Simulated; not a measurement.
# Eu2Ti4Si4, PBE +U: a self-consistent calculation at fixed positions

Program: an electronic-structure code (development build), plane waves with its own PAW datasets. The cell is a known structure type with other elements put in, at an estimated volume. It was generated, and needn't be a real material.

## Input

Lengths are in Å, energies in eV and positions fractional. Keys for the starting density, mixing and convergence are left out.

```yaml
crystal:
  lattice:
    - [0.0, 8.45391029, 0.0]
    - [4.22695515, 0.0, 0.0]
    - [2.11347808, 2.11347808, -5.2879278]
  atoms:
    - { symbol: Eu, position: [0.0, 0.0, 0.0], spin: 7.0 }
    - { symbol: Eu, position: [0.5, 0.0, 0.0], spin: 7.0 }
    - { symbol: Ti, position: [0.375, 0.25, 0.5], spin: 1.0 }
    - { symbol: Ti, position: [0.875, 0.25, 0.5], spin: 1.0 }
    - { symbol: Ti, position: [0.125, 0.75, 0.5], spin: 1.0 }
    - { symbol: Ti, position: [0.625, 0.75, 0.5], spin: 1.0 }
    - { symbol: Si, position: [0.1915, 0.383, 0.234] }
    - { symbol: Si, position: [0.6915, 0.383, 0.234] }
    - { symbol: Si, position: [0.3085, 0.617, 0.766] }
    - { symbol: Si, position: [0.8085, 0.617, 0.766] }
kpoints:
  mp_grid: { grid: [3, 5, 4], shift: [0.5, 0.5, 0.0] }
magnetization:
  spin_polarized: true
scf:
  occupations: { method: fermi_dirac }
hamiltonian:
  pseudopotentials: { kind: paw }
  xc: pbe
  hubbard:
    projectors: all-electron-ortho-atomic
    sites:
      - { species: Eu, l: f, u_eff: 5.3 }
      - { species: Ti, l: d, u_eff: 1.12 }
basis:
  ecutwfc: 420
```

## Result

- Free energy: -30074.2245 eV per cell, -3007.4224 eV per atom (its zero depends on the PAW datasets)
- Energy extrapolated to zero smearing: -30074.0846 eV per cell
- Valence electrons: 98
- k-points at the start of the run: 31
- Spin: collinear
- Total spin moment of the cell: about 15.6 μB

Electrons near each atom are the smooth valence density's integral over a sphere (radii in Å: Eu 1.40, Ti 1.40, Si 1.40). The spheres may overlap, only waves up to 11 Å⁻¹ are summed, and the values aren't ionic charges. The spin moments are the program's own, from other spheres that don't overlap.

| Atom | Electrons | Spin moment, μB |
|---|---|---|
| Eu 1 | 14.92 | 6.88 |
| Eu 2 | 14.92 | 6.88 |
| Ti 3 | 11.00 | 0.25 |
| Ti 4 | 11.00 | 0.25 |
| Ti 5 | 11.00 | 0.25 |
| Ti 6 | 11.00 | 0.25 |
| Si 7 | 3.64 | -0.03 |
| Si 8 | 3.64 | -0.03 |
| Si 9 | 3.64 | -0.03 |
| Si 10 | 3.64 | -0.03 |

Long-wave Fourier components of the smooth valence density, as its integral over the cell times exp(-iG·r), in electrons:

| h k l | d, Å | Re | Im |
|---|---|---|---|
| 0 0 1 | 5.288 | -11.4 | 0.00 |
| 2 0 1 | 3.925 | 18.0 | 0.00 |
| 0 1 0 | 3.925 | 18.0 | 0.00 |
| 0 1 1 | 3.925 | 18.0 | 0.00 |
| 2 0 0 | 3.925 | 18.0 | 0.00 |
| 2 1 1 | 2.989 | -4.91 | 0.00 |
| 2 -1 0 | 2.989 | -4.91 | 0.00 |
| 2 0 2 | 2.707 | 19.8 | 0.00 |
| 0 1 2 | 2.707 | 19.8 | 0.00 |
| 0 1 -1 | 2.707 | 19.8 | 0.00 |
| 2 0 -1 | 2.707 | 19.8 | 0.00 |
| 0 0 2 | 2.644 | 40.4 | 0.00 |
| 2 -1 1 | 2.602 | 42.8 | 0.00 |
| 2 1 2 | 2.602 | 42.8 | 0.00 |

This state isn't known to be the ground state.
